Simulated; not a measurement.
# LuAl, a composed functional: a self-consistent calculation at fixed positions

Program: an electronic-structure code (development build), plane waves with its own PAW datasets. The cell is a known structure type with other elements put in, at an estimated volume. It was generated, and needn't be a real material.

## Input

Lengths are in Å, energies in eV and positions fractional. Keys for the starting density, mixing and convergence are left out.

```yaml
crystal:
  lattice:
    - [3.737265, 0.0, 0.0]
    - [0.0, 3.737265, 0.0]
    - [0.0, 0.0, 3.737265]
  atoms:
    - { symbol: Lu, position: [0.0, 0.0, 0.0] }
    - { symbol: Al, position: [0.5, 0.5, 0.5] }
kpoints:
  mp_grid: { grid: [3, 3, 3], shift: [0, 0, 0] }
magnetization:
  spin_polarized: false
scf:
  occupations: { method: fermi_dirac }
hamiltonian:
  pseudopotentials: { kind: paw }
  xc:
    exchange: pbe
    correlation: pbe
    exx: { coeff: 0.419, omega: 0.311 }
basis:
  ecutwfc: 420
```

## Result

The hybrid ran on the mesh above. Its free energy and density were then corrected to a 5×5×5 mesh, by adding the change that a PBE run showed between the two meshes.

- Free energy: -15270.8860 eV per cell, -7635.4430 eV per atom (its zero depends on the PAW datasets)
- Valence electrons: 28
- k-points at the start of the run: 4
- Spin: not polarised

Electrons near each atom are the smooth valence density's integral over a sphere (radii in Å: Lu 1.40, Al 1.40). The spheres may overlap, only waves up to 11 Å⁻¹ are summed, and the values aren't ionic charges.

| Atom | Electrons |
|---|---|
| Lu 1 | 22.68 |
| Al 2 | 1.90 |

Long-wave Fourier components of the smooth valence density, as the integral over the cell of the density times exp(-iG·r), in electrons:

| h k l | d, Å | Re | Im |
|---|---|---|---|
| 0 0 1 | 3.737 | 18.0 | 0.00 |
| 0 1 0 | 3.737 | 18.0 | 0.00 |
| 1 0 0 | 3.737 | 18.0 | 0.00 |
| 0 1 1 | 2.643 | 16.0 | 0.00 |
| 0 1 -1 | 2.643 | 16.0 | 0.00 |
| 1 0 1 | 2.643 | 16.0 | 0.00 |
| 1 0 -1 | 2.643 | 16.0 | 0.00 |
| 1 1 0 | 2.643 | 16.0 | 0.00 |
| 1 -1 0 | 2.643 | 16.0 | 0.00 |
| 1 1 1 | 2.158 | 13.7 | 0.00 |
| 1 1 -1 | 2.158 | 13.7 | 0.00 |
| 1 -1 1 | 2.158 | 13.7 | 0.00 |
| 1 -1 -1 | 2.158 | 13.7 | 0.00 |
| 0 0 2 | 1.869 | 11.6 | 0.00 |

This state isn't known to be the ground state.
